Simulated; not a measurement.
# Rb3F6Tl, PBE: a self-consistent calculation at fixed positions

Program: an electronic-structure code (development build), plane waves with its own PAW datasets. The cell matches entry 1529657 of the Crystallography Open Database, at 1.026 times its volume per atom.

## Input

Lengths are in Å, energies in eV and positions fractional. Keys for the starting density, mixing and convergence are left out.

```yaml
crystal:
  lattice:
    - [0.0, 6.586026, 0.0]
    - [6.586026, 0.0, 0.0]
    - [3.293013, 3.293013, -4.755454]
  atoms:
    - { symbol: Rb, position: [0.5, 0.5, 0.0] }
    - { symbol: F, position: [0.21, 0.21, 0.58] }
    - { symbol: F, position: [0.79, 0.79, 0.42] }
    - { symbol: Rb, position: [0.75, 0.25, 0.5] }
    - { symbol: Rb, position: [0.25, 0.75, 0.5] }
    - { symbol: F, position: [0.0, 0.29, 0.0] }
    - { symbol: F, position: [0.29, 0.0, 0.0] }
    - { symbol: F, position: [0.0, 0.71, 0.0] }
    - { symbol: F, position: [0.71, 0.0, 0.0] }
    - { symbol: Tl, position: [0.0, 0.0, 0.0] }
kpoints:
  mp_grid: { grid: [4, 4, 4], shift: [0.0, 0.0, 0.5] }
magnetization:
  spin_polarized: false
scf:
  occupations: { method: fermi_dirac }
  lower_state_search: "off"
hamiltonian:
  pseudopotentials: { kind: paw }
  xc: pbe
basis:
  ecutwfc: 420
```

## Result

- Free energy: -26099.4821 eV per cell, -2609.9482 eV per atom (its zero depends on the PAW datasets)
- Energy extrapolated to zero smearing: -26099.4821 eV per cell
- Valence electrons: 82
- k-points at the start of the run: 11
- Spin: not polarised

Electrons near each atom are the smooth valence density's integral over a sphere (radii in Å: Rb 1.40, F 0.96, Tl 1.40). The spheres may overlap, only waves up to 11 Å⁻¹ are summed, and the values aren't ionic charges.

| Atom | Electrons |
|---|---|
| Rb 1 | 7.44 |
| F 2 | 6.75 |
| F 3 | 6.75 |
| Rb 4 | 7.47 |
| Rb 5 | 7.47 |
| F 6 | 6.79 |
| F 7 | 6.79 |
| F 8 | 6.79 |
| F 9 | 6.79 |
| Tl 10 | 12.58 |

Long-wave Fourier components of the smooth valence density, as its integral over the cell times exp(-iG·r), in electrons:

| h k l | d, Å | Re | Im |
|---|---|---|---|
| 0 1 0 | 5.415 | 16.8 | 0.00 |
| 1 0 0 | 5.415 | 16.8 | 0.00 |
| 0 1 1 | 5.415 | 16.8 | 0.00 |
| 1 0 1 | 5.415 | 16.8 | 0.00 |
| 0 0 1 | 4.755 | 18.0 | 0.00 |
| 1 1 1 | 4.657 | 9.72 | 0.00 |
| 1 -1 0 | 4.657 | 9.72 | 0.00 |
| 1 1 0 | 3.327 | 5.62 | 0.00 |
| 1 -1 1 | 3.327 | 5.62 | 0.00 |
| 1 -1 -1 | 3.327 | 5.62 | 0.00 |
| 1 1 2 | 3.327 | 5.62 | 0.00 |
| 0 2 1 | 3.293 | 34.8 | 0.00 |
| 2 0 1 | 3.293 | 34.8 | 0.00 |
| 0 1 -1 | 2.857 | 3.37 | 0.00 |

This state isn't known to be the ground state.
